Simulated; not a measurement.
# AsNaS2, PBE: a self-consistent calculation at fixed positions

Program: an electronic-structure code (development build), plane waves with its own PAW datasets. The cell is a known structure type with other elements put in, then strained and with its atoms displaced. It was generated, and needn't be a real material.

## Input

Lengths are in Å, energies in eV and positions fractional. Keys for the starting density, mixing and convergence are left out.

```yaml
crystal:
  lattice:
    - [-0.018475, -1.999133, 3.096674]
    - [0.887484, -3.576274, 0.089765]
    - [7.066878, 0.094572, 0.015198]
  atoms:
    - { symbol: As, position: [0.958168, 0.960106, 0.990206] }
    - { symbol: Na, position: [0.478577, 0.063032, 0.499031] }
    - { symbol: S, position: [0.214081, 0.500746, 0.78862] }
    - { symbol: S, position: [0.724961, 0.513802, 0.170737] }
kpoints:
  mp_grid: { grid: [6, 6, 3], shift: [0.0, 0.5, 0.5] }
magnetization:
  spin_polarized: false
scf:
  occupations: { method: fermi_dirac }
  lower_state_search: "off"
hamiltonian:
  pseudopotentials: { kind: paw }
  xc: pbe
basis:
  ecutwfc: 420
```

## Result

- Free energy: -8148.0317 eV per cell, -2037.0079 eV per atom (its zero depends on the PAW datasets)
- Energy extrapolated to zero smearing: -8148.0305 eV per cell
- Valence electrons: 36
- k-points at the start of the run: 54
- Spin: not polarised

Electrons near each atom are the smooth valence density's integral over a sphere (radii in Å: As 1.40, Na 1.40, S 1.32). The spheres may overlap, only waves up to 11 Å⁻¹ are summed, and the values aren't ionic charges.

| Atom | Electrons |
|---|---|
| As 1 | 14.14 |
| Na 2 | 8.27 |
| S 3 | 5.45 |
| S 4 | 5.44 |

Long-wave Fourier components of the smooth valence density, as the integral over the cell of the density times exp(-iG·r), in electrons:

| h k l | d, Å | Re | Im |
|---|---|---|---|
| 0 0 1 | 6.787 | 9.01 | 1.29 |
| 0 0 2 | 3.394 | 12.9 | 0.20 |
| 1 1 0 | 3.214 | 2.00 | 6.73 |
| 1 1 1 | 3.059 | 9.88 | 2.35 |
| 0 1 1 | 3.048 | 1.63 | 5.43 |
| 1 0 0 | 3.047 | 3.26 | 1.73 |
| 1 0 -1 | 2.969 | 11.5 | 2.51 |
| 0 1 0 | 2.967 | 10.5 | 0.13 |
| 1 1 -1 | 2.771 | 18.8 | 2.45 |
| 0 1 2 | 2.625 | 17.3 | 1.56 |
| 1 0 1 | 2.623 | 18.4 | 4.97 |
| 1 1 2 | 2.498 | -0.88 | 5.87 |
| 1 0 -2 | 2.480 | 0.15 | 0.63 |
| 0 1 -1 | 2.477 | 1.58 | 4.26 |

This state isn't known to be the ground state.
